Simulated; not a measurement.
# P2Sr2Pd2, a composed functional: a self-consistent calculation at fixed positions

Program: an electronic-structure code (development build), plane waves with its own PAW datasets. The cell is a known structure type with other elements put in, then strained and with its atoms displaced. It was generated, and needn't be a real material.

## Input

Lengths are in Å, energies in eV and positions fractional. Keys for the starting density, mixing and convergence are left out.

```yaml
crystal:
  lattice:
    - [4.332438, 0.012336, 0.004382]
    - [-2.155535, 3.761409, 0.012107]
    - [0.00818, 0.030819, 8.056275]
  atoms:
    - { symbol: P, position: [0.347986, 0.654047, 0.246381] }
    - { symbol: P, position: [0.653547, 0.306786, 0.748085] }
    - { symbol: Sr, position: [0.986915, 0.011493, 0.003179] }
    - { symbol: Sr, position: [0.005634, 0.012959, 0.490588] }
    - { symbol: Pd, position: [0.321396, 0.638623, 0.748431] }
    - { symbol: Pd, position: [0.645339, 0.307222, 0.24007] }
kpoints:
  mp_grid: { grid: [5, 5, 3], shift: [0.5, 0.0, 0.0] }
magnetization:
  spin_polarized: false
scf:
  occupations: { method: gaussian, width: 0.0347 }
  lower_state_search: "off"
hamiltonian:
  pseudopotentials: { kind: paw }
  xc: { exchange: b88, correlation: none }
basis:
  ecutwfc: 420
```

## Result

- Free energy: -22349.7305 eV per cell, -3724.9551 eV per atom (its zero depends on the PAW datasets)
- Energy extrapolated to zero smearing: -22349.7273 eV per cell
- Valence electrons: 66
- k-points at the start of the run: 38
- Spin: not polarised

Electrons near each atom are the smooth valence density's integral over a sphere (radii in Å: P 1.39, Sr 1.40, Pd 1.40). The spheres may overlap, only waves up to 11 Å⁻¹ are summed, and the values aren't ionic charges.

| Atom | Electrons |
|---|---|
| P 1 | 4.62 |
| P 2 | 4.56 |
| Sr 3 | 8.10 |
| Sr 4 | 8.08 |
| Pd 5 | 17.34 |
| Pd 6 | 17.39 |

Long-wave Fourier components of the smooth valence density, as its integral over the cell times exp(-iG·r), in electrons:

| h k l | d, Å | Re | Im |
|---|---|---|---|
| 0 0 1 | 8.056 | 0.95 | -0.67 |
| 0 0 2 | 4.028 | -21.3 | -1.74 |
| 0 1 0 | 3.767 | -4.35 | -3.55 |
| 1 0 0 | 3.765 | -5.65 | -1.20 |
| 1 -1 0 | 3.747 | -3.57 | 2.33 |
| 0 1 1 | 3.423 | -17.9 | -4.40 |
| 1 0 1 | 3.418 | 17.3 | 3.18 |
| 1 0 -1 | 3.404 | -18.2 | -0.56 |
| 0 1 -1 | 3.403 | 17.4 | 2.93 |
| 1 -1 -1 | 3.400 | 17.9 | -0.67 |
| 1 -1 1 | 3.394 | -18.7 | 0.37 |
| 0 1 2 | 2.762 | 19.3 | 2.30 |
| 1 0 2 | 2.758 | 22.1 | 2.75 |
| 1 -1 -2 | 2.746 | 20.5 | -1.25 |

This state isn't known to be the ground state.
